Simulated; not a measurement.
# S4Nb2Sn2, a composed functional: a self-consistent calculation at fixed positions

Program: an electronic-structure code (development build), plane waves with its own PAW datasets. The cell is a crystal's, with a point defect. It was generated, and needn't be a real material. It carries a charge of -1 e.

## Input

Lengths are in Å, energies in eV and positions fractional. Keys for the starting density, mixing and convergence are left out.

```yaml
crystal:
  lattice:
    - [3.284718, -0.01581, 0.010577]
    - [-1.656051, 2.894465, -0.002253]
    - [0.05527, 0.018316, 17.481379]
  atoms:
    - { symbol: S, position: [0.974837, 0.043377, 0.169366] }
    - { symbol: S, position: [0.969687, 0.988119, 0.650855] }
    - { symbol: Nb, position: [0.999194, 0.041845, 0.350245] }
    - { symbol: S, position: [0.039749, 0.035031, 0.830527] }
    - { symbol: S, position: [0.282985, 0.641088, 0.260235] }
    - { symbol: Nb, position: [0.665022, 0.338712, 0.754834] }
    - { symbol: Sn, position: [0.043152, 0.044614, 8.5e-05] }
    - { symbol: Sn, position: [0.975523, 0.950047, 0.504956] }
kpoints:
  mp_grid: { grid: [6, 6, 1], shift: [0.0, 0.5, 0.0] }
magnetization:
  spin_polarized: false
scf:
  occupations: { method: fermi_dirac }
  lower_state_search: "off"
hamiltonian:
  pseudopotentials: { kind: paw }
  xc:
    exchange: { pbe: { weight: 1.0, kappa: 0.95, mu: 0.1218 } }
    correlation: { pbe: { weight: 1.0, beta: 0.084 } }
total_charge: -1
basis:
  ecutwfc: 420
```

## Result

- Free energy: -24344.5633 eV per cell, -3043.0704 eV per atom (its zero depends on the PAW datasets)
- Energy extrapolated to zero smearing: -24344.4872 eV per cell
- Valence electrons: 79
- k-points at the start of the run: 18
- Spin: not polarised

Electrons near each atom are the smooth valence density's integral over a sphere (radii in Å: S 1.32, Nb 1.40, Sn 1.40). The spheres may overlap, only waves up to 11 Å⁻¹ are summed, and the values aren't ionic charges.

| Atom | Electrons |
|---|---|
| S 1 | 5.20 |
| S 2 | 5.39 |
| Nb 3 | 11.45 |
| S 4 | 5.78 |
| S 5 | 5.61 |
| Nb 6 | 11.75 |
| Sn 7 | 12.12 |
| Sn 8 | 12.28 |

Long-wave Fourier components of the smooth valence density, as the integral over the cell of the density times exp(-iG·r), in electrons:

| h k l | d, Å | Re | Im |
|---|---|---|---|
| 0 0 1 | 17.481 | -5.21 | 1.76 |
| 0 0 2 | 8.741 | -2.57 | 6.75 |
| 0 0 3 | 5.827 | 5.14 | -6.93 |
| 0 0 4 | 4.370 | 19.5 | -6.42 |
| 0 0 5 | 3.496 | 3.97 | 10.8 |
| 0 0 6 | 2.913 | 19.3 | -1.53 |
| 0 1 0 | 2.886 | 23.3 | -6.12 |
| 1 -1 0 | 2.867 | 24.0 | -2.21 |
| 0 1 1 | 2.849 | 2.82 | -9.22 |
| 0 1 -1 | 2.847 | -8.23 | 0.17 |
| 1 0 0 | 2.843 | 24.5 | 2.58 |
| 1 -1 1 | 2.831 | 6.75 | -3.77 |
| 1 -1 -1 | 2.827 | -12.1 | 4.32 |
| 1 0 1 | 2.809 | -10.3 | -8.95 |

This state isn't known to be the ground state.
